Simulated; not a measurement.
# YHg, r2SCAN: a self-consistent calculation at fixed positions

Program: an electronic-structure code (development build), plane waves with its own PAW datasets. The cell is a known structure type with other elements put in, at an estimated volume. It was generated, and needn't be a real material.

## Input

Lengths are in Å, energies in eV and positions fractional. Keys for the starting density, mixing and convergence are left out.

```yaml
crystal:
  lattice:
    - [3.899406, 0.0, 0.0]
    - [0.0, 3.899406, 0.0]
    - [0.0, 0.0, 3.899406]
  atoms:
    - { symbol: "Y", position: [0.0, 0.0, 0.0] }
    - { symbol: Hg, position: [0.5, 0.5, 0.5] }
kpoints:
  mp_grid: { grid: [5, 5, 5], shift: [0.5, 0.5, 0.5] }
magnetization:
  spin_polarized: false
scf:
  occupations: { method: gaussian, width: 0.0211 }
  lower_state_search: "off"
hamiltonian:
  pseudopotentials: { kind: paw }
  xc: r2scan
basis:
  ecutwfc: 500
```

## Result

- Free energy: -17688.5262 eV per cell, -8844.2631 eV per atom (its zero depends on the PAW datasets)
- Energy extrapolated to zero smearing: -17688.5251 eV per cell
- Valence electrons: 31
- k-points at the start of the run: 10
- Spin: not polarised

Electrons near each atom are the smooth valence density's integral over a sphere (radii in Å: Y 1.40, Hg 1.40). The spheres may overlap, only waves up to 11 Å⁻¹ are summed, and the values aren't ionic charges.

| Atom | Electrons |
|---|---|
| Y 1 | 8.63 |
| Hg 2 | 18.60 |

Long-wave Fourier components of the smooth valence density, as its integral over the cell times exp(-iG·r), in electrons:

| h k l | d, Å | Re | Im |
|---|---|---|---|
| 0 0 1 | 3.899 | -8.39 | 0.00 |
| 0 1 0 | 3.899 | -8.39 | 0.00 |
| 1 0 0 | 3.899 | -8.39 | 0.00 |
| 0 1 1 | 2.757 | 16.2 | 0.00 |
| 0 1 -1 | 2.757 | 16.2 | 0.00 |
| 1 0 1 | 2.757 | 16.2 | 0.00 |
| 1 0 -1 | 2.757 | 16.2 | 0.00 |
| 1 1 0 | 2.757 | 16.2 | 0.00 |
| 1 -1 0 | 2.757 | 16.2 | 0.00 |
| 1 1 1 | 2.251 | -5.50 | 0.00 |
| 1 1 -1 | 2.251 | -5.50 | 0.00 |
| 1 -1 1 | 2.251 | -5.50 | 0.00 |
| 1 -1 -1 | 2.251 | -5.50 | 0.00 |
| 0 0 2 | 1.950 | 10.1 | 0.00 |

This state isn't known to be the ground state.
